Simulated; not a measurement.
# Sc4S4, a composed functional: a self-consistent calculation at fixed positions

Program: an electronic-structure code (development build), plane waves with its own PAW datasets. The cell is strained, with displaced atoms. It was generated, and needn't be a real material.

## Input

Lengths are in Å, energies in eV and positions fractional. Keys for the starting density, mixing and convergence are left out.

```yaml
crystal:
  lattice:
    - [-2.5319, 2.475635, 5.132226]
    - [2.635298, -2.51154, 5.201877]
    - [2.592343, 2.502331, 0.016873]
  atoms:
    - { symbol: Sc, position: [0.248537, 0.260824, 0.004097] }
    - { symbol: Sc, position: [0.252997, 0.745193, 0.522466] }
    - { symbol: Sc, position: [0.75733, 0.259758, 0.516417] }
    - { symbol: Sc, position: [0.757186, 0.744211, 0.01745] }
    - { symbol: S, position: [0.987813, 0.003253, 0.991153] }
    - { symbol: S, position: [0.989801, 0.508213, 0.53044] }
    - { symbol: S, position: [0.486329, 0.006213, 0.495345] }
    - { symbol: S, position: [0.498387, 0.495096, 0.011695] }
kpoints:
  mp_grid: { grid: [3, 3, 5], shift: [0.0, 0.5, 0.5] }
magnetization:
  spin_polarized: false
scf:
  occupations: { method: fermi_dirac, width: 0.0183 }
  lower_state_search: "off"
hamiltonian:
  pseudopotentials: { kind: paw }
  xc: { exchange: rpbe, correlation: lda }
basis:
  ecutwfc: 420
```

## Result

- Free energy: -12350.9873 eV per cell, -1543.8734 eV per atom (its zero depends on the PAW datasets)
- Energy extrapolated to zero smearing: -12350.9852 eV per cell
- Valence electrons: 68
- k-points at the start of the run: 23
- Spin: not polarised

Electrons near each atom are the smooth valence density's integral over a sphere (radii in Å: Sc 1.40, S 1.32). The spheres may overlap, only waves up to 11 Å⁻¹ are summed, and the values aren't ionic charges.

| Atom | Electrons |
|---|---|
| Sc 1 | 9.83 |
| Sc 2 | 9.79 |
| Sc 3 | 9.85 |
| Sc 4 | 9.82 |
| S 5 | 5.69 |
| S 6 | 5.76 |
| S 7 | 5.66 |
| S 8 | 5.72 |

Long-wave Fourier components of the smooth valence density, as its integral over the cell times exp(-iG·r), in electrons:

| h k l | d, Å | Re | Im |
|---|---|---|---|
| 0 1 0 | 5.947 | -1.84 | -0.16 |
| 1 0 0 | 5.842 | 0.75 | 0.20 |
| 1 1 0 | 5.166 | -0.05 | -0.08 |
| 0 0 1 | 3.601 | 0.12 | 1.32 |
| 1 -1 0 | 3.588 | -0.01 | -0.37 |
| 1 2 0 | 3.128 | -0.37 | -0.21 |
| 0 1 1 | 3.128 | 0.13 | -0.49 |
| 1 0 -1 | 3.098 | -0.51 | -0.81 |
| 2 1 0 | 3.082 | 0.92 | 0.33 |
| 0 1 -1 | 3.034 | -0.41 | 0.11 |
| 1 0 1 | 3.033 | 0.99 | 1.16 |
| 0 2 0 | 2.974 | -14.5 | 0.36 |
| 1 1 1 | 2.966 | -14.4 | 3.43 |
| 1 1 -1 | 2.942 | -14.5 | -0.46 |

This state isn't known to be the ground state.
